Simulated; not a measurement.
# PtGa, a composed functional: a self-consistent calculation at fixed positions

Program: an electronic-structure code (development build), plane waves with its own PAW datasets. The system is an isolated atom, molecule or cluster in a periodic box.

## Input

Lengths are in Å, energies in eV and positions fractional. Keys for the starting density, mixing and convergence are left out.

```yaml
crystal:
  lattice:
    - [11.022275, 0.0, 0.0]
    - [0.0, 11.372117, 0.0]
    - [0.0, 0.0, 9.488565]
  atoms:
    - { symbol: Pt, position: [0.945536, 0.464035, 0.737055] }
    - { symbol: Ga, position: [0.954284, 0.242854, 0.850161] }
kpoints:
  mp_grid: { grid: [1, 1, 1], shift: [0.0, 0.0, 0.0] }
magnetization:
  spin_polarized: false
scf:
  occupations: { method: fermi_dirac }
  lower_state_search: "off"
hamiltonian:
  pseudopotentials: { kind: paw }
  xc: { exchange: { b88: 0.79, rpbe: 0.21 }, correlation: pbe }
basis:
  ecutwfc: 420
```

## Result

- Free energy: -16345.2096 eV per cell, -8172.6048 eV per atom (its zero depends on the PAW datasets)
- Energy extrapolated to zero smearing: -16345.0743 eV per cell
- Valence electrons: 31
- k-points at the start of the run: 1
- Spin: not polarised

Electrons near each atom are the smooth valence density's integral over a sphere (radii in Å: Pt 1.40, Ga 1.40). The spheres may overlap, only waves up to 11 Å⁻¹ are summed, and the values aren't ionic charges.

| Atom | Electrons |
|---|---|
| Pt 1 | 16.61 |
| Ga 2 | 11.52 |

Long-wave Fourier components of the smooth valence density, as its integral over the cell times exp(-iG·r), in electrons:

| h k l | d, Å | Re | Im |
|---|---|---|---|
| 0 1 0 | 11.372 | -16.5 | -16.3 |
| 1 0 0 | 11.022 | 28.3 | 9.36 |
| 0 0 1 | 9.489 | 5.81 | 27.0 |
| 1 1 0 | 7.915 | -10.2 | -20.4 |
| 1 -1 0 | 7.915 | -19.5 | 9.71 |
| 0 1 1 | 7.286 | 14.9 | -22.3 |
| 0 1 -1 | 7.286 | -11.7 | 9.02 |
| 1 0 1 | 7.191 | -2.77 | 26.2 |
| 1 0 -1 | 7.191 | 13.7 | -23.1 |
| 1 1 1 | 6.078 | 20.6 | -16.0 |
| 1 1 -1 | 6.078 | -14.1 | 4.60 |
| 1 -1 1 | 6.078 | -7.56 | -11.3 |
| 1 -1 -1 | 6.078 | 6.91 | 24.7 |
| 0 2 0 | 5.686 | 2.79 | 5.90 |

This state isn't known to be the ground state.
